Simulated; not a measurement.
# Te2Sn2Li2, r2SCAN: a self-consistent calculation at fixed positions

Program: an electronic-structure code (development build), plane waves with its own PAW datasets. The cell is a known structure type with other elements put in, at an estimated volume. It was generated, and needn't be a real material.

## Input

Lengths are in Å, energies in eV and positions fractional. Keys for the starting density, mixing and convergence are left out.

```yaml
crystal:
  lattice:
    - [4.028103, 0.0, 0.0]
    - [0.0, 4.028103, 0.0]
    - [0.0, 0.0, 8.63504]
  atoms:
    - { symbol: Te, position: [0.0, 0.5, 0.6287] }
    - { symbol: Te, position: [0.5, 0.0, 0.3713] }
    - { symbol: Sn, position: [0.0, 0.0, 0.0] }
    - { symbol: Sn, position: [0.5, 0.5, 0.0] }
    - { symbol: Li, position: [0.0, 0.5, 0.2734] }
    - { symbol: Li, position: [0.5, 0.0, 0.7266] }
kpoints:
  mp_grid: { grid: [5, 5, 2], shift: [0.0, 0.0, 0.0] }
magnetization:
  spin_polarized: false
scf:
  occupations: { method: fermi_dirac }
  lower_state_search: "off"
hamiltonian:
  pseudopotentials: { kind: paw }
  xc: r2scan
basis:
  ecutwfc: 500
```

## Result

- Free energy: -26478.3779 eV per cell, -4413.0630 eV per atom (its zero depends on the PAW datasets)
- Energy extrapolated to zero smearing: -26478.3365 eV per cell
- Valence electrons: 66
- k-points at the start of the run: 12
- Spin: not polarised

Electrons near each atom are the smooth valence density's integral over a sphere (radii in Å: Te 1.40, Sn 1.40, Li 1.40). The spheres may overlap, only waves up to 11 Å⁻¹ are summed, and the values aren't ionic charges.

| Atom | Electrons |
|---|---|
| Te 1 | 14.01 |
| Te 2 | 14.01 |
| Sn 3 | 12.30 |
| Sn 4 | 12.30 |
| Li 5 | 2.60 |
| Li 6 | 2.60 |

Long-wave Fourier components of the smooth valence density, as its integral over the cell times exp(-iG·r), in electrons:

| h k l | d, Å | Re | Im |
|---|---|---|---|
| 0 0 1 | 8.635 | 4.48 | 0.00 |
| 0 0 2 | 4.317 | 15.5 | 0.00 |
| 0 1 1 | 3.651 | 0.00 | -11.8 |
| 0 1 -1 | 3.651 | 0.00 | 11.8 |
| 1 0 1 | 3.651 | 0.00 | 11.8 |
| 1 0 -1 | 3.651 | 0.00 | -11.8 |
| 0 1 2 | 2.945 | 0.00 | 17.4 |
| 0 1 -2 | 2.945 | 0.00 | -17.4 |
| 1 0 2 | 2.945 | 0.00 | -17.4 |
| 1 0 -2 | 2.945 | 0.00 | 17.4 |
| 0 0 3 | 2.878 | 31.1 | 0.00 |
| 1 1 0 | 2.848 | -5.85 | 0.00 |
| 1 -1 0 | 2.848 | -5.85 | 0.00 |
| 1 1 1 | 2.705 | 26.9 | 0.00 |

This state isn't known to be the ground state.
